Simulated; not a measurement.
# VO3La, r2SCAN: a self-consistent calculation at fixed positions

Program: an electronic-structure code (development build), plane waves with its own PAW datasets. The cell is a known structure type with other elements put in, at an estimated volume. It was generated, and needn't be a real material.

## Input

Lengths are in Å, energies in eV and positions fractional. Keys for the starting density, mixing and convergence are left out.

```yaml
crystal:
  lattice:
    - [3.98524611, 0.0, 0.0]
    - [0.0, 3.98524611, 0.0]
    - [0.0, 0.0, 3.98524611]
  atoms:
    - { symbol: V, position: [0.0, 0.0, 0.0], spin: 2.0 }
    - { symbol: O, position: [0.5, 0.0, 0.0] }
    - { symbol: O, position: [0.0, 0.5, 0.0] }
    - { symbol: O, position: [0.0, 0.0, 0.5] }
    - { symbol: La, position: [0.5, 0.5, 0.5] }
kpoints:
  mp_grid: { grid: [5, 5, 5], shift: [0.0, 0.0, 0.0] }
magnetization:
  spin_polarized: true
scf:
  occupations: { method: fermi_dirac }
hamiltonian:
  pseudopotentials: { kind: paw }
  xc: r2scan
basis:
  ecutwfc: 500
```

## Result

- Free energy: -10895.6973 eV per cell, -2179.1395 eV per atom (its zero depends on the PAW datasets)
- Energy extrapolated to zero smearing: -10895.6465 eV per cell
- Valence electrons: 42
- k-points at the start of the run: 10
- Spin: collinear
- Total spin moment of the cell: about 2.0 μB

Electrons near each atom are the smooth valence density's integral over a sphere (radii in Å: V 1.40, O 0.95, La 1.40). The spheres may overlap, only waves up to 11 Å⁻¹ are summed, and the values aren't ionic charges. The spin moments are the program's own, from other spheres that don't overlap.

| Atom | Electrons | Spin moment, μB |
|---|---|---|
| V 1 | 12.98 | 1.46 |
| O 2 | 5.74 | 0.01 |
| O 3 | 5.74 | 0.01 |
| O 4 | 5.74 | 0.01 |
| La 5 | 8.01 | 0.06 |

Long-wave Fourier components of the smooth valence density, as the integral over the cell of the density times exp(-iG·r), in electrons:

| h k l | d, Å | Re | Im |
|---|---|---|---|
| 0 0 1 | 3.985 | 9.14 | 0.00 |
| 0 1 0 | 3.985 | 9.14 | 0.00 |
| 1 0 0 | 3.985 | 9.14 | 0.00 |
| 0 1 1 | 2.818 | 7.09 | 0.00 |
| 0 1 -1 | 2.818 | 7.09 | 0.00 |
| 1 0 1 | 2.818 | 7.09 | 0.00 |
| 1 0 -1 | 2.818 | 7.09 | 0.00 |
| 1 1 0 | 2.818 | 7.09 | 0.00 |
| 1 -1 0 | 2.818 | 7.09 | 0.00 |
| 1 1 1 | 2.301 | -6.50 | 0.00 |
| 1 1 -1 | 2.301 | -6.50 | 0.00 |
| 1 -1 1 | 2.301 | -6.50 | 0.00 |
| 1 -1 -1 | 2.301 | -6.50 | 0.00 |
| 0 0 2 | 1.993 | 16.1 | 0.00 |

This state isn't known to be the ground state.
